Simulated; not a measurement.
# CeV5, a composed functional: a self-consistent calculation at fixed positions

Program: an electronic-structure code (development build), plane waves with its own PAW datasets. The cell is a known structure type with other elements put in, at an estimated volume. It was generated, and needn't be a real material.

## Input

Lengths are in Å, energies in eV and positions fractional. Keys for the starting density, mixing and convergence are left out.

```yaml
crystal:
  lattice:
    - [2.63137005, 4.557663, 0.0]
    - [-2.63137005, 4.557663, 0.0]
    - [0.0, 0.0, 4.39757681]
  atoms:
    - { symbol: Ce, position: [0.0, 0.0, 0.0] }
    - { symbol: V, position: [0.5, 0.5, 0.5] }
    - { symbol: V, position: [0.5, 0.0, 0.5] }
    - { symbol: V, position: [0.0, 0.5, 0.5] }
    - { symbol: V, position: [0.3333, 0.3334, 0.0] }
    - { symbol: V, position: [0.6666, 0.6667, 0.0] }
kpoints:
  mp_grid: { grid: [2, 2, 3], shift: [0, 0, 0] }
magnetization:
  spin_polarized: false
scf:
  occupations: { method: gaussian, width: 0.0463 }
hamiltonian:
  pseudopotentials: { kind: paw }
  xc: { exchange: pbesol, correlation: pbesol, exx: { coeff: 0.14 } }
basis:
  ecutwfc: 420
```

## Result

The hybrid ran on the mesh above. Its free energy and density were then corrected to a 4×4×4 mesh, by adding the change that a PBEsol run showed between the two meshes.

- Free energy: -20941.5483 eV per cell, -3490.2581 eV per atom (its zero depends on the PAW datasets)
- Valence electrons: 77
- Spin: not polarised

Electrons near each atom are the smooth valence density's integral over a sphere (radii in Å: Ce 1.40, V 1.40). The spheres may overlap, only waves up to 11 Å⁻¹ are summed, and the values aren't ionic charges.

| Atom | Electrons |
|---|---|
| Ce 1 | 9.35 |
| V 2 | 12.29 |
| V 3 | 12.30 |
| V 4 | 12.30 |
| V 5 | 12.27 |
| V 6 | 12.27 |

Long-wave Fourier components of the smooth valence density, as its integral over the cell times exp(-iG·r), in electrons:

| h k l | d, Å | Re | Im |
|---|---|---|---|
| 0 1 0 | 4.558 | -13.4 | 0.00 |
| 1 0 0 | 4.558 | -13.4 | 0.00 |
| 1 1 0 | 4.558 | -13.4 | 0.00 |
| 0 0 1 | 4.398 | -2.94 | 0.00 |
| 0 1 1 | 3.165 | 4.94 | 0.00 |
| 0 1 -1 | 3.165 | 4.94 | 0.00 |
| 1 0 1 | 3.165 | 4.94 | 0.00 |
| 1 0 -1 | 3.165 | 4.94 | 0.00 |
| 1 1 1 | 3.165 | 4.94 | 0.00 |
| 1 1 -1 | 3.165 | 4.94 | 0.00 |
| 1 -1 0 | 2.631 | 11.0 | 0.01 |
| 1 2 0 | 2.631 | 11.0 | 0.00 |
| 2 1 0 | 2.631 | 11.0 | 0.00 |
| 0 2 0 | 2.279 | 15.3 | 0.00 |

This state isn't known to be the ground state.
